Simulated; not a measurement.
# Sn2Lu2Ag2, r2SCAN: a self-consistent calculation at fixed positions

Program: an electronic-structure code (development build), plane waves with its own PAW datasets. The cell is strained, with displaced atoms. It was generated, and needn't be a real material.

## Input

Lengths are in Å, energies in eV and positions fractional. Keys for the starting density, mixing and convergence are left out.

```yaml
crystal:
  lattice:
    - [4.691611, -0.028083, -0.003398]
    - [-2.370126, 3.965522, 0.039367]
    - [-0.005302, 0.067865, 7.232805]
  atoms:
    - { symbol: Sn, position: [0.307987, 0.651601, 0.30114] }
    - { symbol: Sn, position: [0.691835, 0.360938, 0.781991] }
    - { symbol: Lu, position: [0.038122, 0.988707, 0.976093] }
    - { symbol: Lu, position: [0.020692, 0.989465, 0.49119] }
    - { symbol: Ag, position: [0.359255, 0.699566, 0.695296] }
    - { symbol: Ag, position: [0.646017, 0.32219, 0.192821] }
kpoints:
  mp_grid: { grid: [5, 5, 3], shift: [0.0, 0.5, 0.5] }
magnetization:
  spin_polarized: false
scf:
  occupations: { method: gaussian, width: 0.0268 }
  lower_state_search: "off"
hamiltonian:
  pseudopotentials: { kind: paw }
  xc: r2scan
basis:
  ecutwfc: 500
```

## Result

- Free energy: -56775.3834 eV per cell, -9462.5639 eV per atom (its zero depends on the PAW datasets)
- Energy extrapolated to zero smearing: -56775.3831 eV per cell
- Valence electrons: 116
- k-points at the start of the run: 38
- Spin: not polarised

Electrons near each atom are the smooth valence density's integral over a sphere (radii in Å: Sn 1.40, Lu 1.40, Ag 1.40). The spheres may overlap, only waves up to 11 Å⁻¹ are summed, and the values aren't ionic charges.

| Atom | Electrons |
|---|---|
| Sn 1 | 12.48 |
| Sn 2 | 12.50 |
| Lu 3 | 22.82 |
| Lu 4 | 22.85 |
| Ag 5 | 18.29 |
| Ag 6 | 18.22 |

Long-wave Fourier components of the smooth valence density, as the integral over the cell of the density times exp(-iG·r), in electrons:

| h k l | d, Å | Re | Im |
|---|---|---|---|
| 0 0 1 | 7.232 | -1.43 | 2.64 |
| 1 -1 0 | 4.056 | 12.9 | -11.2 |
| 1 0 0 | 4.013 | 12.9 | -6.97 |
| 0 1 0 | 3.951 | 15.7 | 3.95 |
| 0 0 2 | 3.616 | -1.24 | -1.29 |
| 1 -1 -1 | 3.554 | 7.27 | -15.5 |
| 1 0 1 | 3.521 | 4.16 | 11.3 |
| 1 -1 1 | 3.521 | -6.53 | -13.6 |
| 1 0 -1 | 3.496 | -4.59 | 8.89 |
| 0 1 1 | 3.495 | -10.7 | -9.97 |
| 0 1 -1 | 3.440 | 9.83 | -15.1 |
| 1 -1 -2 | 2.713 | 45.7 | -16.3 |
| 1 0 2 | 2.698 | 49.4 | 6.54 |
| 0 1 2 | 2.693 | 43.8 | 9.54 |

This state isn't known to be the ground state.
